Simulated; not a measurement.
# Au5Eu, PBE: a self-consistent calculation at fixed positions

Program: an electronic-structure code (development build), plane waves with its own PAW datasets. The cell matches entry 1510555 of the Crystallography Open Database, at 1.039 times its volume per atom.

## Input

Lengths are in Å, energies in eV and positions fractional. Keys for the starting density, mixing and convergence are left out.

```yaml
crystal:
  lattice:
    - [5.647041, 0.0, 0.0]
    - [-2.82352, 4.890483, 0.0]
    - [0.0, 0.0, 4.633288]
  atoms:
    - { symbol: Au, position: [0.3333, 0.6667, 0.0] }
    - { symbol: Au, position: [0.6666, 0.3333, 0.0] }
    - { symbol: Eu, position: [0.0, 0.0, 0.0] }
    - { symbol: Au, position: [0.5, 0.0, 0.5] }
    - { symbol: Au, position: [0.5, 0.5, 0.5] }
    - { symbol: Au, position: [0.0, 0.5, 0.5] }
kpoints:
  mp_grid: { grid: [4, 4, 4], shift: [0.0, 0.0, 0.5] }
magnetization:
  spin_polarized: false
scf:
  occupations: { method: fermi_dirac }
  lower_state_search: "off"
hamiltonian:
  pseudopotentials: { kind: paw }
  xc: pbe
basis:
  ecutwfc: 420
```

## Result

- Free energy: -74508.8910 eV per cell, -12418.1485 eV per atom (its zero depends on the PAW datasets)
- Energy extrapolated to zero smearing: -74508.3920 eV per cell
- Valence electrons: 112
- k-points at the start of the run: 14
- Spin: not polarised

Electrons near each atom are the smooth valence density's integral over a sphere (radii in Å: Au 1.40, Eu 1.40). The spheres may overlap, only waves up to 11 Å⁻¹ are summed, and the values aren't ionic charges.

| Atom | Electrons |
|---|---|
| Au 1 | 17.86 |
| Au 2 | 17.86 |
| Eu 3 | 14.62 |
| Au 4 | 17.86 |
| Au 5 | 17.86 |
| Au 6 | 17.86 |

Long-wave Fourier components of the smooth valence density, as its integral over the cell times exp(-iG·r), in electrons:

| h k l | d, Å | Re | Im |
|---|---|---|---|
| 0 1 0 | 4.891 | -18.2 | 0.00 |
| 1 -1 0 | 4.891 | -18.2 | 0.00 |
| 1 0 0 | 4.891 | -18.2 | 0.00 |
| 0 0 1 | 4.633 | -2.44 | 0.00 |
| 0 1 1 | 3.364 | 10.5 | 0.00 |
| 0 1 -1 | 3.364 | 10.5 | 0.00 |
| 1 0 1 | 3.364 | 10.5 | 0.00 |
| 1 0 -1 | 3.364 | 10.5 | 0.00 |
| 1 -1 1 | 3.364 | 10.5 | 0.00 |
| 1 -1 -1 | 3.364 | 10.5 | 0.00 |
| 1 1 0 | 2.824 | 20.0 | 0.01 |
| 1 -2 0 | 2.824 | 20.0 | 0.01 |
| 2 -1 0 | 2.824 | 20.0 | 0.01 |
| 0 2 0 | 2.445 | 26.7 | 0.00 |

This state isn't known to be the ground state.
